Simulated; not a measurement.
# B2Au, a composed functional: a self-consistent calculation at fixed positions

Program: an electronic-structure code (development build), plane waves with its own PAW datasets. The cell is a slab in vacuum. It was generated, and needn't be a real material.

## Input

Lengths are in Å, energies in eV and positions fractional. Keys for the starting density, mixing and convergence are left out.

```yaml
crystal:
  lattice:
    - [3.163557, 0.0, 0.0]
    - [0.047839, -3.579753, 0.0]
    - [0.0, 0.0, 15.564239]
  atoms:
    - { symbol: B, position: [0.201586, 0.547464, 0.143122] }
    - { symbol: B, position: [0.272381, 0.498963, 0.036161] }
    - { symbol: Au, position: [0.708212, 0.034941, 0.087545] }
kpoints:
  mp_grid: { grid: [6, 5, 1], shift: [0.0, 0.5, 0.0] }
magnetization:
  spin_polarized: false
scf:
  occupations: { method: fermi_dirac }
  lower_state_search: "off"
hamiltonian:
  pseudopotentials: { kind: paw }
  xc: { exchange: { slater: 0.77, rpbe: 0.23 }, correlation: pbe }
basis:
  ecutwfc: 420
```

## Result

- Free energy: -13152.2013 eV per cell, -4384.0671 eV per atom (its zero depends on the PAW datasets)
- Energy extrapolated to zero smearing: -13152.1583 eV per cell
- Valence electrons: 25
- k-points at the start of the run: 16
- Spin: not polarised

Electrons near each atom are the smooth valence density's integral over a sphere (radii in Å: B 1.15, Au 1.40). The spheres may overlap, only waves up to 11 Å⁻¹ are summed, and the values aren't ionic charges.

| Atom | Electrons |
|---|---|
| B 1 | 2.46 |
| B 2 | 2.52 |
| Au 3 | 17.79 |

Long-wave Fourier components of the smooth valence density, as its integral over the cell times exp(-iG·r), in electrons:

| h k l | d, Å | Re | Im |
|---|---|---|---|
| 0 0 1 | 15.564 | 20.5 | -12.6 |
| 0 0 2 | 7.782 | 9.69 | -19.3 |
| 0 0 3 | 5.188 | -1.54 | -18.2 |
| 0 0 4 | 3.891 | -8.79 | -12.0 |
| 0 1 0 | 3.580 | 9.87 | -2.45 |
| 0 1 1 | 3.489 | 7.31 | -7.33 |
| 0 1 -1 | 3.489 | 9.58 | 3.00 |
| 0 1 2 | 3.252 | 2.51 | -10.2 |
| 0 1 -2 | 3.252 | 6.53 | 7.50 |
| 1 0 0 | 3.163 | -2.97 | 9.14 |
| 0 0 5 | 3.113 | -11.0 | -4.56 |
| 1 0 1 | 3.100 | 2.17 | 9.18 |
| 1 0 -1 | 3.100 | -7.37 | 6.44 |
| 0 1 3 | 2.946 | -3.11 | -9.91 |

This state isn't known to be the ground state.
